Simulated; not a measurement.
# Zn2Mn4O8, PBE +U: a self-consistent calculation at fixed positions

Program: an electronic-structure code (development build), plane waves with its own PAW datasets. The cell is a known structure type with other elements put in, at an estimated volume. It was generated, and needn't be a real material.

## Input

Lengths are in Å, energies in eV and positions fractional. Keys for the starting density, mixing and convergence are left out.

```yaml
crystal:
  lattice:
    - [0.0, 4.17669241, 4.17669241]
    - [4.17669241, 0.0, 4.17669241]
    - [4.17669241, 4.17669241, 0.0]
  atoms:
    - { symbol: Zn, position: [0.125, 0.125, 0.125] }
    - { symbol: Zn, position: [0.875, 0.875, 0.875] }
    - { symbol: Mn, position: [0.5, 0.5, 0.5] }
    - { symbol: Mn, position: [0.0, 0.5, 0.5] }
    - { symbol: Mn, position: [0.5, 0.5, 0.0] }
    - { symbol: Mn, position: [0.5, 0.0, 0.5] }
    - { symbol: O, position: [0.2622, 0.2622, 0.2622] }
    - { symbol: O, position: [0.2866, 0.7378, 0.7378] }
    - { symbol: O, position: [0.2622, 0.2622, 0.7134] }
    - { symbol: O, position: [0.7378, 0.2866, 0.7378] }
    - { symbol: O, position: [0.7134, 0.2622, 0.2622] }
    - { symbol: O, position: [0.7378, 0.7378, 0.7378] }
    - { symbol: O, position: [0.2622, 0.7134, 0.2622] }
    - { symbol: O, position: [0.7378, 0.7378, 0.2866] }
kpoints:
  mp_grid: { grid: [4, 4, 4], shift: [0.0, 0.0, 0.0] }
magnetization:
  spin_polarized: true
scf:
  occupations: { method: fermi_dirac }
hamiltonian:
  pseudopotentials: { kind: paw }
  xc: pbe
  hubbard:
    projectors: all-electron-ortho-atomic
    sites: [{ species: Mn, l: d, u_eff: 6.23 }]
basis:
  ecutwfc: 420
```

## Result

- Free energy: -26763.9349 eV per cell, -1911.7096 eV per atom (its zero depends on the PAW datasets)
- Energy extrapolated to zero smearing: -26763.8318 eV per cell
- Valence electrons: 132
- k-points at the start of the run: 8
- Spin: collinear
- Total spin moment of the cell: about 16.0 μB

Electrons near each atom are the smooth valence density's integral over a sphere (radii in Å: Zn 1.40, Mn 1.40, O 0.95). The spheres may overlap, only waves up to 11 Å⁻¹ are summed, and the values aren't ionic charges. The spin moments are the program's own, from other spheres that don't overlap.

| Atom | Electrons | Spin moment, μB |
|---|---|---|
| Zn 1 | 11.69 | 0.00 |
| Zn 2 | 11.69 | 0.00 |
| Mn 3 | 15.07 | 3.68 |
| Mn 4 | 15.07 | 3.68 |
| Mn 5 | 15.07 | 3.68 |
| Mn 6 | 15.07 | 3.68 |
| O 7 | 5.75 | -0.14 |
| O 8 | 5.75 | -0.14 |
| O 9 | 5.75 | -0.14 |
| O 10 | 5.75 | -0.14 |
| O 11 | 5.75 | -0.14 |
| O 12 | 5.75 | -0.14 |
| O 13 | 5.75 | -0.14 |
| O 14 | 5.75 | -0.14 |

Long-wave Fourier components of the smooth valence density, as the integral over the cell of the density times exp(-iG·r), in electrons:

| h k l | d, Å | Re | Im |
|---|---|---|---|
| 0 0 1 | 4.823 | -15.8 | 0.00 |
| 0 1 0 | 4.823 | -15.8 | 0.00 |
| 1 0 0 | 4.823 | -15.8 | 0.00 |
| 1 1 1 | 4.823 | 15.8 | 0.00 |
| 0 1 -1 | 2.953 | 17.5 | 0.00 |
| 1 0 -1 | 2.953 | 17.5 | 0.00 |
| 1 1 2 | 2.953 | -17.5 | 0.00 |
| 1 2 1 | 2.953 | -17.5 | 0.00 |
| 1 -1 0 | 2.953 | 17.5 | 0.00 |
| 2 1 1 | 2.953 | -17.5 | 0.00 |
| 0 1 2 | 2.519 | -27.8 | 0.00 |
| 0 2 1 | 2.519 | -27.8 | 0.00 |
| 1 0 2 | 2.519 | -27.8 | 0.00 |
| 1 1 -1 | 2.519 | 27.8 | 0.00 |

This state isn't known to be the ground state.
